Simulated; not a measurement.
# ErV2O7HK3, PBE: a self-consistent calculation at fixed positions

Program: an electronic-structure code (development build), plane waves with its own PAW datasets. The cell is a crystal's, with a point defect. It was generated, and needn't be a real material.

## Input

Lengths are in Å, energies in eV and positions fractional. Keys for the starting density, mixing and convergence are left out.

```yaml
crystal:
  lattice:
    - [5.923011, 0.030767, -0.071173]
    - [-2.934861, 5.077856, 0.050106]
    - [-0.092038, 0.02168, 7.347223]
  atoms:
    - { symbol: Er, position: [0.00656, 0.002266, 0.482196] }
    - { symbol: V, position: [0.659534, 0.335328, 0.730467] }
    - { symbol: V, position: [0.341913, 0.698294, 0.251889] }
    - { symbol: O, position: [0.668778, 0.310512, 0.979157] }
    - { symbol: O, position: [0.321773, 0.66685, 0.060194] }
    - { symbol: O, position: [0.343193, 0.174587, 0.662172] }
    - { symbol: O, position: [0.782081, 0.156095, 0.680373] }
    - { symbol: H, position: [0.797242, 0.637468, 0.657552] }
    - { symbol: O, position: [0.160516, 0.36637, 0.347297] }
    - { symbol: O, position: [0.180881, 0.82542, 0.315721] }
    - { symbol: O, position: [0.65644, 0.829538, 0.315923] }
    - { symbol: K, position: [0.633573, 0.308762, 0.292632] }
    - { symbol: K, position: [0.348108, 0.68231, 0.706799] }
    - { symbol: K, position: [0.985971, 0.006994, 0.013178] }
kpoints:
  mp_grid: { grid: [4, 4, 3], shift: [0.5, 0.5, 0.0] }
magnetization:
  spin_polarized: false
scf:
  occupations: { method: fermi_dirac }
  lower_state_search: "off"
hamiltonian:
  pseudopotentials: { kind: paw }
  xc: pbe
basis:
  ecutwfc: 420
```

## Result

- Free energy: -26521.5419 eV per cell, -1894.3958 eV per atom (its zero depends on the PAW datasets)
- Energy extrapolated to zero smearing: -26521.2334 eV per cell
- Valence electrons: 118
- k-points at the start of the run: 24
- Spin: not polarised

Electrons near each atom are the smooth valence density's integral over a sphere (radii in Å: Er 1.40, V 1.40, O 0.95, H 0.66, K 1.40). The spheres may overlap, only waves up to 11 Å⁻¹ are summed, and the values aren't ionic charges.

| Atom | Electrons |
|---|---|
| Er 1 | 20.35 |
| V 2 | 14.47 |
| V 3 | 16.80 |
| O 4 | 5.58 |
| O 5 | 6.15 |
| O 6 | 5.76 |
| O 7 | 5.81 |
| H 8 | 0.73 |
| O 9 | 5.72 |
| O 10 | 5.95 |
| O 11 | 5.81 |
| K 12 | 7.93 |
| K 13 | 7.86 |
| K 14 | 7.81 |

Long-wave Fourier components of the smooth valence density, as its integral over the cell times exp(-iG·r), in electrons:

| h k l | d, Å | Re | Im |
|---|---|---|---|
| 0 0 1 | 7.346 | -20.8 | -8.89 |
| 1 0 0 | 5.143 | 0.50 | -4.09 |
| 1 -1 0 | 5.096 | 0.69 | 3.52 |
| 0 1 0 | 5.093 | 12.8 | -3.43 |
| 1 0 -1 | 4.250 | 1.95 | 7.42 |
| 1 -1 -1 | 4.235 | -29.2 | 1.96 |
| 0 1 1 | 4.197 | 6.09 | 1.38 |
| 1 0 1 | 4.177 | -28.0 | -1.17 |
| 0 1 -1 | 4.174 | -36.8 | 4.00 |
| 1 -1 1 | 4.140 | -1.52 | -1.31 |
| 0 0 2 | 3.673 | -12.5 | 1.55 |
| 1 0 -2 | 3.015 | 31.2 | -5.80 |
| 1 -1 -2 | 3.014 | 28.2 | -6.46 |
| 0 1 2 | 2.987 | 19.8 | -1.13 |

This state isn't known to be the ground state.
